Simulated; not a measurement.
# La6Sb2O6, a composed functional: a self-consistent calculation at fixed positions

Program: an electronic-structure code (development build), plane waves with its own PAW datasets. The cell is a slab in vacuum. It was generated, and needn't be a real material.

## Input

Lengths are in Å, energies in eV and positions fractional. Keys for the starting density, mixing and convergence are left out.

```yaml
crystal:
  lattice:
    - [4.038296, 0.0, 0.0]
    - [-2.041437, 6.821973, 0.0]
    - [0.0, 0.0, 20.9893]
  atoms:
    - { symbol: La, position: [0.643048, 0.775548, 0.028777] }
    - { symbol: La, position: [0.810464, 0.05856, 0.465601] }
    - { symbol: La, position: [0.887821, 0.261661, 0.299986] }
    - { symbol: La, position: [0.541795, 0.580764, 0.198565] }
    - { symbol: La, position: [0.288962, 0.07015, 0.145901] }
    - { symbol: La, position: [0.174941, 0.791767, 0.348074] }
    - { symbol: Sb, position: [0.490215, 0.436001, 0.405744] }
    - { symbol: Sb, position: [0.961145, 0.409545, 0.091137] }
    - { symbol: O, position: [0.226506, 0.948444, 0.041561] }
    - { symbol: O, position: [0.223894, 0.88396, 0.452516] }
    - { symbol: O, position: [0.753296, 0.965935, 0.34812] }
    - { symbol: O, position: [0.689153, 0.877507, 0.148789] }
    - { symbol: O, position: [0.384045, 0.230005, 0.243928] }
    - { symbol: O, position: [0.064276, 0.613764, 0.252086] }
kpoints:
  mp_grid: { grid: [5, 3, 1], shift: [0.0, 0.0, 0.0] }
magnetization:
  spin_polarized: false
scf:
  occupations: { method: methfessel_paxton, width: 0.0418 }
  lower_state_search: "off"
hamiltonian:
  pseudopotentials: { kind: paw }
  xc: { exchange: { rpbe: 0.73, pbe: 0.27 }, correlation: lyp }
basis:
  ecutwfc: 420
```

## Result

- Free energy: -53922.0707 eV per cell, -3851.5765 eV per atom (its zero depends on the PAW datasets)
- Energy extrapolated to zero smearing: -53922.0709 eV per cell
- Valence electrons: 132
- k-points at the start of the run: 8
- Spin: not polarised

Electrons near each atom are the smooth valence density's integral over a sphere (radii in Å: La 1.40, Sb 1.40, O 0.95). The spheres may overlap, only waves up to 11 Å⁻¹ are summed, and the values aren't ionic charges.

| Atom | Electrons |
|---|---|
| La 1 | 8.20 |
| La 2 | 8.21 |
| La 3 | 8.39 |
| La 4 | 8.39 |
| La 5 | 8.33 |
| La 6 | 8.38 |
| Sb 7 | 13.25 |
| Sb 8 | 13.28 |
| O 9 | 5.66 |
| O 10 | 5.67 |
| O 11 | 5.75 |
| O 12 | 5.71 |
| O 13 | 5.73 |
| O 14 | 5.74 |

Long-wave Fourier components of the smooth valence density, as its integral over the cell times exp(-iG·r), in electrons:

| h k l | d, Å | Re | Im |
|---|---|---|---|
| 0 0 1 | 20.989 | 0.97 | -83.2 |
| 0 0 2 | 10.495 | 2.40 | 0.48 |
| 0 0 3 | 6.996 | 1.66 | -33.2 |
| 0 1 0 | 6.822 | 3.22 | 1.97 |
| 0 1 1 | 6.488 | -6.18 | 9.56 |
| 0 1 -1 | 6.488 | -1.36 | 1.85 |
| 0 1 2 | 5.720 | 11.0 | 8.00 |
| 0 1 -2 | 5.720 | 11.2 | 5.24 |
| 0 0 4 | 5.247 | -7.74 | -0.22 |
| 0 1 3 | 4.884 | -0.54 | 2.14 |
| 0 1 -3 | 4.884 | -3.59 | 9.45 |
| 0 0 5 | 4.198 | 1.14 | -13.3 |
| 0 1 4 | 4.159 | 2.34 | 2.65 |
| 0 1 -4 | 4.159 | 5.25 | 3.96 |

This state isn't known to be the ground state.
